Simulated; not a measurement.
# NiHf, a composed functional: a self-consistent calculation at fixed positions

Program: an electronic-structure code (development build), plane waves with its own PAW datasets. The cell is a known structure type with other elements put in, then strained and with its atoms displaced. It was generated, and needn't be a real material.

## Input

Lengths are in Å, energies in eV and positions fractional. Keys for the starting density, mixing and convergence are left out.

```yaml
crystal:
  lattice:
    - [3.066535, -0.051253, 0.011949]
    - [-0.051253, 3.058371, -0.061037]
    - [0.011949, -0.061037, 3.079551]
  atoms:
    - { symbol: Ni, position: [0.487064, 0.524276, 0.458379] }
    - { symbol: Hf, position: [0.028967, 0.032827, 0.048503] }
kpoints:
  mp_grid: { grid: [6, 6, 6], shift: [0.0, 0.0, 0.5] }
magnetization:
  spin_polarized: false
scf:
  occupations: { method: gaussian, width: 0.0939 }
  lower_state_search: "off"
hamiltonian:
  pseudopotentials: { kind: paw }
  xc:
    exchange: { pbe: { weight: 1.0, kappa: 0.791, mu: 0.1883 } }
    correlation: pbe
basis:
  ecutwfc: 420
```

## Result

- Free energy: -21504.7459 eV per cell, -10752.3730 eV per atom (its zero depends on the PAW datasets)
- Energy extrapolated to zero smearing: -21504.7411 eV per cell
- Valence electrons: 44
- k-points at the start of the run: 108
- Spin: not polarised

Electrons near each atom are the smooth valence density's integral over a sphere (radii in Å: Ni 1.38, Hf 1.40). The spheres may overlap, only waves up to 11 Å⁻¹ are summed, and the values aren't ionic charges.

| Atom | Electrons |
|---|---|
| Ni 1 | 18.16 |
| Hf 2 | 24.37 |

Long-wave Fourier components of the smooth valence density, as its integral over the cell times exp(-iG·r), in electrons:

| h k l | d, Å | Re | Im |
|---|---|---|---|
| 0 0 1 | 3.078 | 3.55 | -8.94 |
| 1 0 0 | 3.065 | 3.62 | -4.34 |
| 0 1 0 | 3.055 | 3.63 | -1.52 |
| 0 1 -1 | 2.212 | 23.8 | -3.22 |
| 1 -1 0 | 2.201 | 24.4 | 2.94 |
| 1 0 1 | 2.179 | 22.3 | -2.45 |
| 1 0 -1 | 2.164 | 24.1 | -0.38 |
| 1 1 0 | 2.129 | 23.0 | -5.69 |
| 0 1 1 | 2.127 | 22.2 | -5.13 |
| 1 -1 1 | 1.819 | 2.01 | -7.51 |
| 1 1 -1 | 1.770 | 1.58 | 2.15 |
| 1 -1 -1 | 1.763 | 0.54 | 3.59 |
| 1 1 1 | 1.732 | -1.15 | -8.14 |
| 0 0 2 | 1.539 | 13.7 | -0.67 |

This state isn't known to be the ground state.
